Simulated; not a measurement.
# Mg4Ni4Ge4, r2SCAN: a self-consistent calculation at fixed positions

Program: an electronic-structure code (development build), plane waves with its own PAW datasets. The cell matches entry 4335168 of the Crystallography Open Database, at 1.039 times its volume per atom.

## Input

Lengths are in Å, energies in eV and positions fractional. Keys for the starting density, mixing and convergence are left out.

```yaml
crystal:
  lattice:
    - [6.55794, 0.0, 0.0]
    - [0.0, 4.124286, 0.0]
    - [0.0, 0.0, 7.03243]
  atoms:
    - { symbol: Mg, position: [0.00194, 0.25, 0.68763] }
    - { symbol: Mg, position: [0.49806, 0.75, 0.18763] }
    - { symbol: Mg, position: [0.50194, 0.25, 0.81237] }
    - { symbol: Mg, position: [0.99806, 0.75, 0.31237] }
    - { symbol: Ni, position: [0.34605, 0.25, 0.44589] }
    - { symbol: Ni, position: [0.15395, 0.75, 0.94589] }
    - { symbol: Ni, position: [0.84605, 0.25, 0.05411] }
    - { symbol: Ni, position: [0.65395, 0.75, 0.55411] }
    - { symbol: Ge, position: [0.21043, 0.25, 0.11862] }
    - { symbol: Ge, position: [0.28957, 0.75, 0.61862] }
    - { symbol: Ge, position: [0.71043, 0.25, 0.38138] }
    - { symbol: Ge, position: [0.78957, 0.75, 0.88138] }
kpoints:
  mp_grid: { grid: [3, 5, 3], shift: [0.0, 0.0, 0.5] }
magnetization:
  spin_polarized: false
scf:
  occupations: { method: cold, width: 0.0184 }
  lower_state_search: "off"
hamiltonian:
  pseudopotentials: { kind: paw }
  xc: r2scan
basis:
  ecutwfc: 500
```

## Result

- Free energy: -48302.5972 eV per cell, -4025.2164 eV per atom (its zero depends on the PAW datasets)
- Energy extrapolated to zero smearing: -48302.5969 eV per cell
- Valence electrons: 168
- k-points at the start of the run: 12
- Spin: not polarised

Electrons near each atom are the smooth valence density's integral over a sphere (radii in Å: Mg 1.40, Ni 1.38, Ge 1.40). The spheres may overlap, only waves up to 11 Å⁻¹ are summed, and the values aren't ionic charges.

| Atom | Electrons |
|---|---|
| Mg 1 | 8.89 |
| Mg 2 | 8.89 |
| Mg 3 | 8.89 |
| Mg 4 | 8.89 |
| Ni 5 | 17.79 |
| Ni 6 | 17.79 |
| Ni 7 | 17.79 |
| Ni 8 | 17.79 |
| Ge 9 | 13.15 |
| Ge 10 | 13.15 |
| Ge 11 | 13.15 |
| Ge 12 | 13.15 |

Long-wave Fourier components of the smooth valence density, as its integral over the cell times exp(-iG·r), in electrons:

| h k l | d, Å | Re | Im |
|---|---|---|---|
| 1 0 1 | 4.796 | 30.0 | 0.00 |
| 1 0 -1 | 4.796 | 30.0 | 0.00 |
| 0 1 1 | 3.558 | -20.3 | 0.00 |
| 0 1 -1 | 3.558 | 20.3 | 0.00 |
| 0 0 2 | 3.516 | 27.4 | 0.00 |
| 2 0 0 | 3.279 | -26.8 | 0.00 |
| 1 1 1 | 3.127 | 15.2 | 0.00 |
| 1 1 -1 | 3.127 | 15.2 | 0.00 |
| 1 -1 1 | 3.127 | -15.2 | 0.00 |
| 1 -1 -1 | 3.127 | -15.2 | 0.00 |
| 1 0 2 | 3.099 | -9.68 | 0.00 |
| 1 0 -2 | 3.099 | 9.68 | 0.00 |
| 2 0 1 | 2.972 | 5.16 | 0.00 |
| 2 0 -1 | 2.972 | -5.16 | 0.00 |

This state isn't known to be the ground state.
